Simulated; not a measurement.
# NbCd, r2SCAN: a self-consistent calculation at fixed positions

Program: an electronic-structure code (development build), plane waves with its own PAW datasets. The cell is a known structure type with other elements put in, at an estimated volume. It was generated, and needn't be a real material.

## Input

Lengths are in Å, energies in eV and positions fractional. Keys for the starting density, mixing and convergence are left out.

```yaml
crystal:
  lattice:
    - [0.0, 2.73732899, 2.73732899]
    - [2.73732899, 0.0, 2.73732899]
    - [2.73732899, 2.73732899, 0.0]
  atoms:
    - { symbol: Nb, position: [0.0, 0.0, 0.0] }
    - { symbol: Cd, position: [0.5, 0.5, 0.5] }
kpoints:
  mp_grid: { grid: [6, 6, 6], shift: [0.0, 0.0, 0.0] }
magnetization:
  spin_polarized: false
scf:
  occupations: { method: fermi_dirac }
  lower_state_search: "off"
hamiltonian:
  pseudopotentials: { kind: paw }
  xc: r2scan
basis:
  ecutwfc: 500
```

## Result

- Free energy: -12829.7183 eV per cell, -6414.8592 eV per atom (its zero depends on the PAW datasets)
- Energy extrapolated to zero smearing: -12829.6922 eV per cell
- Valence electrons: 33
- k-points at the start of the run: 16
- Spin: not polarised

Electrons near each atom are the smooth valence density's integral over a sphere (radii in Å: Nb 1.40, Cd 1.40). The spheres may overlap, only waves up to 11 Å⁻¹ are summed, and the values aren't ionic charges.

| Atom | Electrons |
|---|---|
| Nb 1 | 11.15 |
| Cd 2 | 19.21 |

Long-wave Fourier components of the smooth valence density, as its integral over the cell times exp(-iG·r), in electrons:

| h k l | d, Å | Re | Im |
|---|---|---|---|
| 0 0 1 | 3.161 | -6.85 | 0.00 |
| 0 1 0 | 3.161 | -6.85 | 0.00 |
| 1 0 0 | 3.161 | -6.85 | 0.00 |
| 1 1 1 | 3.161 | -6.85 | 0.00 |
| 0 1 1 | 2.737 | 18.5 | 0.00 |
| 1 0 1 | 2.737 | 18.5 | 0.00 |
| 1 1 0 | 2.737 | 18.5 | 0.00 |
| 0 1 -1 | 1.936 | 12.3 | 0.00 |
| 1 0 -1 | 1.936 | 12.3 | 0.00 |
| 1 1 2 | 1.936 | 12.3 | 0.00 |
| 1 2 1 | 1.936 | 12.3 | 0.00 |
| 1 -1 0 | 1.936 | 12.3 | 0.00 |
| 2 1 1 | 1.936 | 12.3 | 0.00 |
| 1 1 -1 | 1.651 | -4.47 | 0.00 |

This state isn't known to be the ground state.
